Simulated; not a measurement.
# Sn2Yb2Ru4, PBE: a self-consistent calculation at fixed positions

Program: an electronic-structure code (development build), plane waves with its own PAW datasets. The cell is a known structure type with other elements put in, then strained and with its atoms displaced. It was generated, and needn't be a real material.

## Input

Lengths are in Å, energies in eV and positions fractional. Keys for the starting density, mixing and convergence are left out.

```yaml
crystal:
  lattice:
    - [2.116156, 3.772277, 0.02911]
    - [-2.249724, 3.849393, -0.045327]
    - [0.147933, -0.018607, 8.76887]
  atoms:
    - { symbol: Sn, position: [0.007238, 0.019811, 0.009437] }
    - { symbol: Sn, position: [0.024638, 0.970315, 0.519609] }
    - { symbol: Yb, position: [0.319224, 0.341329, 0.244177] }
    - { symbol: Yb, position: [0.653916, 0.68316, 0.737438] }
    - { symbol: Ru, position: [0.334921, 0.347656, 0.598015] }
    - { symbol: Ru, position: [0.677422, 0.666654, 0.10774] }
    - { symbol: Ru, position: [0.301013, 0.362686, 0.906237] }
    - { symbol: Ru, position: [0.68417, 0.701698, 0.427536] }
kpoints:
  mp_grid: { grid: [5, 5, 2], shift: [0.0, 0.5, 0.5] }
magnetization:
  spin_polarized: false
scf:
  occupations: { method: fermi_dirac }
  lower_state_search: "off"
hamiltonian:
  pseudopotentials: { kind: paw }
  xc: pbe
basis:
  ecutwfc: 420
```

## Result

- Free energy: -63152.5121 eV per cell, -7894.0640 eV per atom (its zero depends on the PAW datasets)
- Energy extrapolated to zero smearing: -63152.2916 eV per cell
- Valence electrons: 140
- k-points at the start of the run: 25
- Spin: not polarised

Electrons near each atom are the smooth valence density's integral over a sphere (radii in Å: Sn 1.40, Yb 1.40, Ru 1.40). The spheres may overlap, only waves up to 11 Å⁻¹ are summed, and the values aren't ionic charges.

| Atom | Electrons |
|---|---|
| Sn 1 | 12.58 |
| Sn 2 | 12.74 |
| Yb 3 | 22.25 |
| Yb 4 | 22.32 |
| Ru 5 | 15.39 |
| Ru 6 | 15.28 |
| Ru 7 | 15.23 |
| Ru 8 | 15.35 |

Long-wave Fourier components of the smooth valence density, as its integral over the cell times exp(-iG·r), in electrons:

| h k l | d, Å | Re | Im |
|---|---|---|---|
| 0 0 1 | 8.765 | -2.44 | 1.78 |
| 0 0 2 | 4.383 | 1.08 | -11.0 |
| 0 1 0 | 3.844 | -22.0 | 4.85 |
| 1 1 0 | 3.809 | -26.2 | 1.77 |
| 1 0 0 | 3.729 | -18.2 | -3.41 |
| 0 1 -1 | 3.562 | 9.35 | -6.61 |
| 1 1 -1 | 3.498 | -8.32 | -3.64 |
| 1 1 1 | 3.489 | 12.2 | 1.48 |
| 0 1 1 | 3.480 | -12.9 | -6.05 |
| 1 0 1 | 3.466 | -6.25 | -5.23 |
| 1 0 -1 | 3.398 | 11.4 | -0.85 |
| 0 1 -2 | 2.936 | 22.1 | 0.68 |
| 0 0 3 | 2.922 | -2.97 | 2.48 |
| 1 1 -2 | 2.880 | 26.9 | 1.59 |

This state isn't known to be the ground state.
